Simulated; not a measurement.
# Se4Tb2Rb2, PBE: a self-consistent calculation at fixed positions

Program: an electronic-structure code (development build), plane waves with its own PAW datasets. The cell is strained, with displaced atoms. It was generated, and needn't be a real material.

## Input

Lengths are in Å, energies in eV and positions fractional. Keys for the starting density, mixing and convergence are left out.

```yaml
crystal:
  lattice:
    - [6.286246, 3.681561, -0.007105]
    - [-2.086706, 3.666476, -0.007898]
    - [2.096155, 1.210591, 7.706628]
  atoms:
    - { symbol: Se, position: [0.265701, 0.519275, 0.699219] }
    - { symbol: Se, position: [0.771245, 0.993327, 0.6939] }
    - { symbol: Se, position: [0.235102, 0.992982, 0.296231] }
    - { symbol: Se, position: [0.739211, 0.495832, 0.302955] }
    - { symbol: Tb, position: [0.007988, 0.494265, 0.500632] }
    - { symbol: Tb, position: [0.499775, 0.016358, 0.502577] }
    - { symbol: Rb, position: [0.99068, 0.995587, 0.010684] }
    - { symbol: Rb, position: [0.500819, 0.51038, 0.004725] }
kpoints:
  mp_grid: { grid: [3, 4, 3], shift: [0.0, 0.0, 0.5] }
magnetization:
  spin_polarized: false
scf:
  occupations: { method: fermi_dirac }
  lower_state_search: "off"
hamiltonian:
  pseudopotentials: { kind: paw }
  xc: pbe
basis:
  ecutwfc: 420
```

## Result

- Free energy: -48301.2607 eV per cell, -6037.6576 eV per atom (its zero depends on the PAW datasets)
- Energy extrapolated to zero smearing: -48300.4468 eV per cell
- Valence electrons: 120
- k-points at the start of the run: 19
- Spin: not polarised

Electrons near each atom are the smooth valence density's integral over a sphere (radii in Å: Se 1.40, Tb 1.40, Rb 1.40). The spheres may overlap, only waves up to 11 Å⁻¹ are summed, and the values aren't ionic charges.

| Atom | Electrons |
|---|---|
| Se 1 | 15.10 |
| Se 2 | 15.09 |
| Se 3 | 15.09 |
| Se 4 | 15.09 |
| Tb 5 | 16.82 |
| Tb 6 | 16.81 |
| Rb 7 | 7.48 |
| Rb 8 | 7.48 |

Long-wave Fourier components of the smooth valence density, as its integral over the cell times exp(-iG·r), in electrons:

| h k l | d, Å | Re | Im |
|---|---|---|---|
| 0 0 1 | 7.709 | -38.2 | -0.64 |
| 1 0 0 | 6.952 | 0.87 | -0.42 |
| 1 0 1 | 6.158 | -0.21 | -0.11 |
| 1 0 -1 | 4.533 | -0.35 | 0.53 |
| 0 1 0 | 4.218 | 0.02 | 0.93 |
| 1 0 2 | 3.901 | -0.88 | 0.50 |
| 0 0 2 | 3.854 | -2.19 | -2.57 |
| 0 1 -1 | 3.706 | 1.80 | 1.89 |
| 0 1 1 | 3.695 | -1.50 | 1.39 |
| 1 1 0 | 3.627 | -9.32 | 1.42 |
| 2 0 1 | 3.597 | -9.70 | 1.43 |
| 1 -1 0 | 3.586 | -12.8 | 0.06 |
| 1 1 1 | 3.494 | -11.4 | -1.77 |
| 2 0 0 | 3.476 | -11.4 | 0.93 |

This state isn't known to be the ground state.
